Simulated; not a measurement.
# Al8O8Cl8, PBE: a self-consistent calculation at fixed positions

Program: an electronic-structure code (development build), plane waves with its own PAW datasets. The cell is strained, with displaced atoms. It was generated, and needn't be a real material.

## Input

Lengths are in Å, energies in eV and positions fractional. Keys for the starting density, mixing and convergence are left out.

```yaml
crystal:
  lattice:
    - [7.1328, -0.094023, -0.034659]
    - [-0.093764, 7.116271, 0.070722]
    - [-0.036717, 0.07513, 7.766014]
  atoms:
    - { symbol: Al, position: [0.980436, 0.225144, 0.082047] }
    - { symbol: Al, position: [0.002013, 0.742922, 0.067751] }
    - { symbol: Al, position: [0.48997, 0.227346, 0.050146] }
    - { symbol: Al, position: [0.499875, 0.7436, 0.079778] }
    - { symbol: Al, position: [0.267744, 0.999038, 0.937046] }
    - { symbol: Al, position: [0.232506, 0.505405, 0.912565] }
    - { symbol: Al, position: [0.766259, 0.018496, 0.936096] }
    - { symbol: Al, position: [0.762423, 0.515908, 0.912641] }
    - { symbol: O, position: [0.023156, 0.98902, 0.938657] }
    - { symbol: O, position: [0.009086, 0.526699, 0.955866] }
    - { symbol: O, position: [0.509477, 0.008283, 0.940071] }
    - { symbol: O, position: [0.500066, 0.477819, 0.958945] }
    - { symbol: O, position: [0.285593, 0.254723, 0.083693] }
    - { symbol: O, position: [0.252994, 0.771649, 0.076193] }
    - { symbol: O, position: [0.762545, 0.215546, 0.074551] }
    - { symbol: O, position: [0.751749, 0.75549, 0.03796] }
    - { symbol: Cl, position: [0.987006, 0.985004, 0.303607] }
    - { symbol: Cl, position: [0.997333, 0.528423, 0.289055] }
    - { symbol: Cl, position: [0.49838, 0.987591, 0.306888] }
    - { symbol: Cl, position: [0.492964, 0.511244, 0.283016] }
    - { symbol: Cl, position: [0.250923, 0.260915, 0.707719] }
    - { symbol: Cl, position: [0.219367, 0.759791, 0.707434] }
    - { symbol: Cl, position: [0.721418, 0.229621, 0.71545] }
    - { symbol: Cl, position: [0.750567, 0.751515, 0.688777] }
kpoints:
  mp_grid: { grid: [3, 3, 3], shift: [0.0, 0.5, 0.5] }
magnetization:
  spin_polarized: false
scf:
  occupations: { method: fermi_dirac }
  lower_state_search: "off"
hamiltonian:
  pseudopotentials: { kind: paw }
  xc: pbe
basis:
  ecutwfc: 420
```

## Result

- Free energy: -17499.9231 eV per cell, -729.1635 eV per atom (its zero depends on the PAW datasets)
- Energy extrapolated to zero smearing: -17499.9231 eV per cell
- Valence electrons: 128
- k-points at the start of the run: 14
- Spin: not polarised

Electrons near each atom are the smooth valence density's integral over a sphere (radii in Å: Al 1.40, O 0.95, Cl 1.28). The spheres may overlap, only waves up to 11 Å⁻¹ are summed, and the values aren't ionic charges.

| Atom | Electrons |
|---|---|
| Al 1 | 3.60 |
| Al 2 | 3.97 |
| Al 3 | 4.84 |
| Al 4 | 3.27 |
| Al 5 | 3.82 |
| Al 6 | 3.33 |
| Al 7 | 3.75 |
| Al 8 | 2.95 |
| O 9 | 5.89 |
| O 10 | 6.00 |
| O 11 | 5.96 |
| O 12 | 5.83 |
| O 13 | 5.88 |
| O 14 | 5.89 |
| O 15 | 5.98 |
| O 16 | 5.91 |
| Cl 17 | 6.24 |
| Cl 18 | 6.27 |
| Cl 19 | 6.23 |
| Cl 20 | 6.30 |
| Cl 21 | 6.23 |
| Cl 22 | 6.24 |
| Cl 23 | 6.25 |
| Cl 24 | 6.22 |

Long-wave Fourier components of the smooth valence density, as its integral over the cell times exp(-iG·r), in electrons:

| h k l | d, Å | Re | Im |
|---|---|---|---|
| 0 0 1 | 7.765 | 44.0 | -2.16 |
| 1 0 0 | 7.131 | -0.69 | -0.35 |
| 0 1 0 | 7.113 | 3.51 | 3.24 |
| 0 1 1 | 5.297 | 1.77 | 0.11 |
| 1 0 -1 | 5.276 | 0.00 | -1.24 |
| 1 0 1 | 5.228 | -1.66 | 0.19 |
| 0 1 -1 | 5.195 | -0.48 | -1.60 |
| 1 -1 0 | 5.103 | -0.04 | -3.95 |
| 1 1 0 | 4.971 | -0.18 | 7.84 |
| 1 -1 -1 | 4.305 | -2.53 | -2.61 |
| 1 -1 1 | 4.225 | 1.40 | -1.74 |
| 1 1 1 | 4.200 | -0.70 | 1.45 |
| 1 1 -1 | 4.173 | 2.57 | 3.95 |
| 0 0 2 | 3.882 | 2.08 | -2.44 |

This state isn't known to be the ground state.
